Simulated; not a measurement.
# IrBaPt3, PBEsol with spin-orbit coupling: a self-consistent calculation at fixed positions

Program: an electronic-structure code (development build), plane waves with its own PAW datasets. The cell is a known structure type with other elements put in, at an estimated volume. It was generated, and needn't be a real material.

## Input

Lengths are in Å, energies in eV and positions fractional. Keys for the starting density, mixing and convergence are left out.

```yaml
crystal:
  lattice:
    - [4.46031968, 0.0, 0.0]
    - [0.0, 4.46031968, 0.0]
    - [0.0, 0.0, 4.46031968]
  atoms:
    - { symbol: Ir, position: [0.0, 0.0, 0.0], spin: 1, spin_axis: [0.0, 0.0, 1.0] }
    - { symbol: Ba, position: [0.5, 0.5, 0.5] }
    - { symbol: Pt, position: [0.5, 0.0, 0.0] }
    - { symbol: Pt, position: [0.0, 0.5, 0.0] }
    - { symbol: Pt, position: [0.0, 0.0, 0.5] }
kpoints:
  mp_grid: { grid: [4, 4, 4], shift: [0.0, 0.0, 0.0] }
magnetization:
  noncollinear: true
  spin_orbit: true
scf:
  occupations: { method: fermi_dirac }
hamiltonian:
  pseudopotentials: { kind: paw_fr }
  xc: pbesol
basis:
  ecutwfc: 420
```

## Result

- Free energy: -54944.6722 eV per cell, -10988.9344 eV per atom (its zero depends on the PAW datasets)
- Energy extrapolated to zero smearing: -54944.5915 eV per cell
- Valence electrons: 81
- k-points at the start of the run: 18
- Spin: spinor wavefunctions, with every site's spin moment under 0.01 μB

Electrons near each atom are the smooth valence density's integral over a sphere (radii in Å: Ir 1.40, Ba 1.40, Pt 1.40). The spheres may overlap, only waves up to 11 Å⁻¹ are summed, and the values aren't ionic charges.

| Atom | Electrons |
|---|---|
| Ir 1 | 17.84 |
| Ba 2 | 7.54 |
| Pt 3 | 17.63 |
| Pt 4 | 17.63 |
| Pt 5 | 17.63 |

Long-wave Fourier components of the smooth valence density, as its integral over the cell times exp(-iG·r), in electrons:

| h k l | d, Å | Re | Im |
|---|---|---|---|
| 0 0 1 | 4.460 | 21.3 | 0.00 |
| 0 1 0 | 4.460 | 21.3 | 0.00 |
| 1 0 0 | 4.460 | 21.3 | 0.00 |
| 0 1 1 | 3.154 | 2.70 | 0.00 |
| 0 1 -1 | 3.154 | 2.70 | 0.00 |
| 1 0 1 | 3.154 | 2.70 | 0.00 |
| 1 0 -1 | 3.154 | 2.70 | 0.00 |
| 1 1 0 | 3.154 | 2.70 | 0.00 |
| 1 -1 0 | 3.154 | 2.70 | 0.00 |
| 1 1 1 | 2.575 | -21.8 | 0.00 |
| 1 1 -1 | 2.575 | -21.8 | 0.00 |
| 1 -1 1 | 2.575 | -21.8 | 0.00 |
| 1 -1 -1 | 2.575 | -21.8 | 0.00 |
| 0 0 2 | 2.230 | 31.2 | 0.00 |

This state isn't known to be the ground state.
